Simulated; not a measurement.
# Yb4Pt4Pb2, a composed functional +U: a self-consistent calculation at fixed positions

Program: an electronic-structure code (development build), plane waves with its own PAW datasets. The cell is a known structure type with other elements put in, then strained and with its atoms displaced. It was generated, and needn't be a real material.

## Input

Lengths are in Å, energies in eV and positions fractional. Keys for the starting density, mixing and convergence are left out.

```yaml
crystal:
  lattice:
    - [7.599912, 0.037536, 0.016125]
    - [0.037536, 7.611038, -0.013606]
    - [0.007882, -0.00665, 3.75358]
  atoms:
    - { symbol: Yb, position: [0.194501, 0.699453, 0.498354] }
    - { symbol: Yb, position: [0.316322, 0.182274, 0.483912] }
    - { symbol: Yb, position: [0.8121, 0.336268, 0.531964] }
    - { symbol: Yb, position: [0.671017, 0.829221, 0.495749] }
    - { symbol: Pt, position: [0.37588, 0.869637, 0.986823] }
    - { symbol: Pt, position: [0.133483, 0.386085, 0.006524] }
    - { symbol: Pt, position: [0.622113, 0.121583, 0.041755] }
    - { symbol: Pt, position: [0.873006, 0.609493, 0.000295] }
    - { symbol: Pb, position: [0.003932, 0.003788, 0.994085] }
    - { symbol: Pb, position: [0.505308, 0.506783, 0.979817] }
kpoints:
  mp_grid: { grid: [3, 3, 5], shift: [0.0, 0.0, 0.5] }
magnetization:
  spin_polarized: false
scf:
  occupations: { method: fermi_dirac }
hamiltonian:
  pseudopotentials: { kind: paw }
  xc: { exchange: { slater: 0.15, pbe: 0.85 }, correlation: pbe }
  hubbard:
    projectors: atomic
    sites: [{ species: Yb, l: f, u: 7.55, j: 0.91 }]
basis:
  ecutwfc: 420
```

## Result

- Free energy: -128558.6006 eV per cell, -12855.8601 eV per atom (its zero depends on the PAW datasets)
- Energy extrapolated to zero smearing: -128558.5103 eV per cell
- Valence electrons: 196
- k-points at the start of the run: 23
- Spin: not polarised

Electrons near each atom are the smooth valence density's integral over a sphere (radii in Å: Yb 1.40, Pt 1.40, Pb 1.40). The spheres may overlap, only waves up to 11 Å⁻¹ are summed, and the values aren't ionic charges.

| Atom | Electrons |
|---|---|
| Yb 1 | 22.31 |
| Yb 2 | 22.27 |
| Yb 3 | 22.27 |
| Yb 4 | 22.26 |
| Pt 5 | 17.15 |
| Pt 6 | 17.06 |
| Pt 7 | 17.05 |
| Pt 8 | 17.07 |
| Pb 9 | 12.06 |
| Pb 10 | 12.11 |

Eigenvalues of the Hubbard occupation matrices (for one spin):

- Yb 1 4f: 0.99 0.99 0.99 0.99 0.99 0.99 1.00
- Yb 2 4f: 0.99 0.99 0.99 0.99 0.99 0.99 0.99
- Yb 3 4f: 0.99 0.99 0.99 0.99 0.99 0.99 0.99
- Yb 4 4f: 0.99 0.99 0.99 0.99 0.99 0.99 0.99

Long-wave Fourier components of the smooth valence density, as its integral over the cell times exp(-iG·r), in electrons:

| h k l | d, Å | Re | Im |
|---|---|---|---|
| 0 1 0 | 7.611 | -0.64 | 1.88 |
| 1 0 0 | 7.600 | -4.61 | -1.61 |
| 1 1 0 | 5.404 | -21.1 | -5.23 |
| 1 -1 0 | 5.351 | -25.9 | -1.09 |
| 0 2 0 | 3.805 | -23.8 | 5.91 |
| 2 0 0 | 3.800 | -33.1 | -1.68 |
| 0 0 1 | 3.753 | -4.09 | -0.22 |
| 1 2 0 | 3.416 | -10.9 | 10.3 |
| 2 1 0 | 3.413 | 16.5 | -4.34 |
| 1 -2 0 | 3.389 | 19.5 | 8.57 |
| 2 -1 0 | 3.386 | -10.8 | -5.97 |
| 0 1 -1 | 3.371 | -1.67 | 3.83 |
| 1 0 1 | 3.371 | 0.34 | 3.18 |
| 0 1 1 | 3.362 | -4.21 | -5.48 |

This state isn't known to be the ground state.
